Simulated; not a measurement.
# Si2Pt2Th, RPBE with spin-orbit coupling: a self-consistent calculation at fixed positions

Program: an electronic-structure code (development build), plane waves with its own PAW datasets. The cell is strained, with displaced atoms. It was generated, and needn't be a real material.

## Input

Lengths are in Å, energies in eV and positions fractional. Keys for the starting density, mixing and convergence are left out.

```yaml
crystal:
  lattice:
    - [0.056052, 4.325994, -0.074812]
    - [4.251802, 0.056052, 0.066785]
    - [2.077142, 2.277036, -4.868384]
  atoms:
    - { symbol: Si, position: [0.378307, 0.364061, 0.256026] }
    - { symbol: Si, position: [0.615826, 0.603689, 0.746762] }
    - { symbol: Pt, position: [0.735437, 0.255529, 0.500593] }
    - { symbol: Pt, position: [0.273181, 0.762109, 0.499998] }
    - { symbol: Th, position: [0.005, 0.021666, 0.00022] }
kpoints:
  mp_grid: { grid: [5, 5, 4], shift: [0.5, 0.5, 0.0] }
magnetization:
  noncollinear: true
  spin_orbit: true
scf:
  occupations: { method: fermi_dirac, width: 0.0374 }
hamiltonian:
  pseudopotentials: { kind: paw_fr }
  xc: rpbe
basis:
  ecutwfc: 420
```

## Result

- Free energy: -39750.0744 eV per cell, -7950.0149 eV per atom (its zero depends on the PAW datasets)
- Energy extrapolated to zero smearing: -39750.0701 eV per cell
- Valence electrons: 56
- k-points at the start of the run: 51
- Spin: spinor wavefunctions, with every site's spin moment under 0.01 μB

Electrons near each atom are the smooth valence density's integral over a sphere (radii in Å: Si 1.40, Pt 1.40, Th 1.40). The spheres may overlap, only waves up to 11 Å⁻¹ are summed, and the values aren't ionic charges.

| Atom | Electrons |
|---|---|
| Si 1 | 3.83 |
| Si 2 | 3.87 |
| Pt 3 | 17.31 |
| Pt 4 | 17.29 |
| Th 5 | 8.51 |

Long-wave Fourier components of the smooth valence density, as its integral over the cell times exp(-iG·r), in electrons:

| h k l | d, Å | Re | Im |
|---|---|---|---|
| 0 0 1 | 4.860 | -22.0 | 0.05 |
| 1 0 1 | 4.003 | 6.62 | -0.32 |
| 0 1 0 | 3.940 | 3.65 | -1.15 |
| 1 0 0 | 3.899 | -0.05 | -0.15 |
| 0 1 1 | 3.848 | 2.78 | -1.02 |
| 1 1 1 | 3.072 | -15.8 | 1.48 |
| 1 -1 0 | 2.990 | -15.8 | -0.42 |
| 1 0 2 | 2.638 | 1.68 | -0.03 |
| 0 1 -1 | 2.618 | 3.19 | -0.25 |
| 1 -1 1 | 2.602 | 21.2 | 0.80 |
| 1 1 2 | 2.599 | 20.9 | -2.10 |
| 1 1 0 | 2.594 | 21.1 | -1.97 |
| 1 0 -1 | 2.550 | 5.50 | -0.11 |
| 0 1 2 | 2.538 | 3.59 | -0.29 |

This state isn't known to be the ground state.
